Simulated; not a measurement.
# TbTaBa2O6, r2SCAN: a self-consistent calculation at fixed positions

Program: an electronic-structure code (development build), plane waves with its own PAW datasets. The cell is a known structure type with other elements put in, at an estimated volume. It was generated, and needn't be a real material.

## Input

Lengths are in Å, energies in eV and positions fractional. Keys for the starting density, mixing and convergence are left out.

```yaml
crystal:
  lattice:
    - [0.0, 4.36327677, 4.36327677]
    - [4.36327677, 0.0, 4.36327677]
    - [4.36327677, 4.36327677, 0.0]
  atoms:
    - { symbol: Tb, position: [0.0, 0.0, 0.0], spin: 6.0 }
    - { symbol: Ta, position: [0.5, 0.5, 0.5] }
    - { symbol: Ba, position: [0.25, 0.25, 0.25] }
    - { symbol: Ba, position: [0.75, 0.75, 0.75] }
    - { symbol: O, position: [0.728039625, 0.271960375, 0.271960375] }
    - { symbol: O, position: [0.271960375, 0.728039625, 0.728039625] }
    - { symbol: O, position: [0.271960375, 0.728039625, 0.271960375] }
    - { symbol: O, position: [0.728039625, 0.271960375, 0.728039625] }
    - { symbol: O, position: [0.271960375, 0.271960375, 0.728039625] }
    - { symbol: O, position: [0.728039625, 0.728039625, 0.271960375] }
kpoints:
  mp_grid: { grid: [4, 4, 4], shift: [0.0, 0.0, 0.0] }
magnetization:
  spin_polarized: true
scf:
  occupations: { method: fermi_dirac }
hamiltonian:
  pseudopotentials: { kind: paw }
  xc: r2scan
basis:
  ecutwfc: 500
```

## Result

- Free energy: -35259.9773 eV per cell, -3525.9977 eV per atom (its zero depends on the PAW datasets)
- Energy extrapolated to zero smearing: -35259.9766 eV per cell
- Valence electrons: 88
- k-points at the start of the run: 8
- Spin: collinear
- Total spin moment of the cell: about 6.0 μB

Electrons near each atom are the smooth valence density's integral over a sphere (radii in Å: Tb 1.40, Ta 1.40, Ba 1.40, O 0.95). The spheres may overlap, only waves up to 11 Å⁻¹ are summed, and the values aren't ionic charges. The spin moments are the program's own, from other spheres that don't overlap.

| Atom | Electrons | Spin moment, μB |
|---|---|---|
| Tb 1 | 16.69 | 5.90 |
| Ta 2 | 11.84 | 0.00 |
| Ba 3 | 7.30 | 0.00 |
| Ba 4 | 7.30 | 0.00 |
| O 5 | 5.72 | 0.00 |
| O 6 | 5.72 | 0.00 |
| O 7 | 5.72 | 0.00 |
| O 8 | 5.72 | 0.00 |
| O 9 | 5.72 | 0.00 |
| O 10 | 5.72 | 0.00 |

Long-wave Fourier components of the smooth valence density, as its integral over the cell times exp(-iG·r), in electrons:

| h k l | d, Å | Re | Im |
|---|---|---|---|
| 0 0 1 | 5.038 | 1.02 | 0.00 |
| 0 1 0 | 5.038 | 1.02 | 0.00 |
| 1 0 0 | 5.038 | 1.02 | 0.00 |
| 1 1 1 | 5.038 | 1.02 | 0.00 |
| 0 1 1 | 4.363 | 23.1 | 0.00 |
| 1 0 1 | 4.363 | 23.1 | 0.00 |
| 1 1 0 | 4.363 | 23.1 | 0.00 |
| 0 1 -1 | 3.085 | 16.9 | 0.00 |
| 1 0 -1 | 3.085 | 16.9 | 0.00 |
| 1 1 2 | 3.085 | 16.9 | 0.00 |
| 1 2 1 | 3.085 | 16.9 | 0.00 |
| 1 -1 0 | 3.085 | 16.9 | 0.00 |
| 2 1 1 | 3.085 | 16.9 | 0.00 |
| 0 1 2 | 2.631 | 5.96 | 0.00 |

This state isn't known to be the ground state. An open f shell has many self-consistent states, and a run often ends in a higher one.
